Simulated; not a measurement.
# Mg4Sn4Sr4, BLYP: a self-consistent calculation at fixed positions

Program: an electronic-structure code (development build), plane waves with its own PAW datasets. The cell is strained, with displaced atoms. It was generated, and needn't be a real material.

## Input

Lengths are in Å, energies in eV and positions fractional. Keys for the starting density, mixing and convergence are left out.

```yaml
crystal:
  lattice:
    - [8.271716, 0.015126, 0.060363]
    - [0.009097, 5.050898, -0.020223]
    - [0.064569, -0.035966, 8.815135]
  atoms:
    - { symbol: Mg, position: [0.637934, 0.224216, 0.062723] }
    - { symbol: Mg, position: [0.858687, 0.720399, 0.554081] }
    - { symbol: Mg, position: [0.104628, 0.242993, 0.432938] }
    - { symbol: Mg, position: [0.338842, 0.742421, 0.907037] }
    - { symbol: Sn, position: [0.30298, 0.244054, 0.065159] }
    - { symbol: Sn, position: [0.247259, 0.746974, 0.616116] }
    - { symbol: Sn, position: [0.787054, 0.214562, 0.415288] }
    - { symbol: Sn, position: [0.755514, 0.756987, 0.907564] }
    - { symbol: Sr, position: [0.500316, 0.225776, 0.684899] }
    - { symbol: Sr, position: [0.00711, 0.709876, 0.166691] }
    - { symbol: Sr, position: [0.011456, 0.18735, 0.817201] }
    - { symbol: Sr, position: [0.506471, 0.687407, 0.301348] }
kpoints:
  mp_grid: { grid: [2, 4, 2], shift: [0.0, 0.5, 0.0] }
magnetization:
  spin_polarized: false
scf:
  occupations: { method: gaussian, width: 0.1437 }
  lower_state_search: "off"
hamiltonian:
  pseudopotentials: { kind: paw }
  xc: blyp
basis:
  ecutwfc: 420
```

## Result

- Free energy: -46101.6335 eV per cell, -3841.8028 eV per atom (its zero depends on the PAW datasets)
- Energy extrapolated to zero smearing: -46101.6302 eV per cell
- Valence electrons: 136
- k-points at the start of the run: 8
- Spin: not polarised

Electrons near each atom are the smooth valence density's integral over a sphere (radii in Å: Mg 1.40, Sn 1.40, Sr 1.40). The spheres may overlap, only waves up to 11 Å⁻¹ are summed, and the values aren't ionic charges.

| Atom | Electrons |
|---|---|
| Mg 1 | 8.91 |
| Mg 2 | 8.86 |
| Mg 3 | 8.89 |
| Mg 4 | 8.97 |
| Sn 5 | 12.41 |
| Sn 6 | 12.40 |
| Sn 7 | 12.43 |
| Sn 8 | 12.39 |
| Sr 9 | 8.03 |
| Sr 10 | 8.04 |
| Sr 11 | 8.06 |
| Sr 12 | 8.00 |

Long-wave Fourier components of the smooth valence density, as the integral over the cell of the density times exp(-iG·r), in electrons:

| h k l | d, Å | Re | Im |
|---|---|---|---|
| 0 0 1 | 8.814 | 2.75 | 5.12 |
| 1 0 0 | 8.271 | 1.71 | 0.44 |
| 1 0 1 | 6.076 | -8.47 | -3.83 |
| 1 0 -1 | 5.988 | -19.7 | -3.28 |
| 0 1 0 | 5.051 | 2.33 | 0.06 |
| 0 0 2 | 4.407 | 21.5 | 1.77 |
| 0 1 -1 | 4.398 | 15.2 | -3.68 |
| 0 1 1 | 4.367 | -12.2 | 5.13 |
| 1 1 0 | 4.318 | 2.99 | 4.19 |
| 1 -1 0 | 4.303 | -0.02 | 0.46 |
| 2 0 0 | 4.136 | -17.7 | 8.87 |
| 1 0 2 | 3.913 | -13.2 | 10.5 |
| 1 -1 1 | 3.889 | 12.9 | -7.93 |
| 1 1 1 | 3.879 | -11.8 | 9.20 |

This state isn't known to be the ground state.
